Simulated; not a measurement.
# Ga8Ba2, PBE: a self-consistent calculation at fixed positions

Program: an electronic-structure code (development build), plane waves with its own PAW datasets. The cell is strained, with displaced atoms. It was generated, and needn't be a real material.

## Input

Lengths are in Å, energies in eV and positions fractional. Keys for the starting density, mixing and convergence are left out.

```yaml
crystal:
  lattice:
    - [-2.179759, 7.074849, 5.537652]
    - [4.605901, 0.041349, 0.051605]
    - [2.262457, 2.313143, -5.445643]
  atoms:
    - { symbol: Ga, position: [0.356316, 0.244193, 0.856798] }
    - { symbol: Ga, position: [0.839843, 0.270073, 0.347968] }
    - { symbol: Ga, position: [0.13806, 0.783295, 0.632635] }
    - { symbol: Ga, position: [0.599114, 0.737506, 0.055232] }
    - { symbol: Ga, position: [0.201965, 0.431678, 0.439082] }
    - { symbol: Ga, position: [0.691509, 0.394519, 0.953371] }
    - { symbol: Ga, position: [0.332895, 0.653595, 0.095386] }
    - { symbol: Ga, position: [0.770224, 0.571936, 0.545074] }
    - { symbol: Ba, position: [0.002119, 0.998842, 0.990254] }
    - { symbol: Ba, position: [0.484873, 0.946971, 0.428648] }
kpoints:
  mp_grid: { grid: [2, 4, 3], shift: [0.0, 0.0, 0.5] }
magnetization:
  spin_polarized: false
scf:
  occupations: { method: fermi_dirac }
  lower_state_search: "off"
hamiltonian:
  pseudopotentials: { kind: paw }
  xc: pbe
basis:
  ecutwfc: 420
```

## Result

- Free energy: -42165.7303 eV per cell, -4216.5730 eV per atom (its zero depends on the PAW datasets)
- Energy extrapolated to zero smearing: -42165.6771 eV per cell
- Valence electrons: 124
- k-points at the start of the run: 14
- Spin: not polarised

Electrons near each atom are the smooth valence density's integral over a sphere (radii in Å: Ga 1.40, Ba 1.40). The spheres may overlap, only waves up to 11 Å⁻¹ are summed, and the values aren't ionic charges.

| Atom | Electrons |
|---|---|
| Ga 1 | 11.99 |
| Ga 2 | 11.99 |
| Ga 3 | 11.86 |
| Ga 4 | 12.10 |
| Ga 5 | 12.05 |
| Ga 6 | 12.16 |
| Ga 7 | 12.17 |
| Ga 8 | 11.91 |
| Ba 9 | 7.37 |
| Ba 10 | 7.49 |

Long-wave Fourier components of the smooth valence density, as the integral over the cell of the density times exp(-iG·r), in electrons:

| h k l | d, Å | Re | Im |
|---|---|---|---|
| 1 0 0 | 8.692 | -8.41 | -1.14 |
| 0 0 1 | 5.720 | 3.02 | -2.73 |
| 1 0 -1 | 5.493 | -29.2 | 0.04 |
| 2 0 0 | 4.346 | -26.7 | -1.02 |
| 1 0 1 | 4.285 | -14.9 | 4.61 |
| 0 1 0 | 4.280 | -22.5 | 4.16 |
| 1 -1 -1 | 4.213 | -13.3 | -8.72 |
| 0 1 1 | 4.069 | 4.83 | 4.77 |
| 1 -1 0 | 4.044 | -3.92 | -1.55 |
| 2 0 -1 | 4.010 | 3.14 | 2.62 |
| 1 1 0 | 3.664 | 10.1 | -11.5 |
| 2 -1 -1 | 3.564 | 0.20 | 7.09 |
| 1 1 1 | 3.316 | 5.02 | -9.69 |
| 2 -1 0 | 3.258 | 9.25 | -6.96 |

This state isn't known to be the ground state.
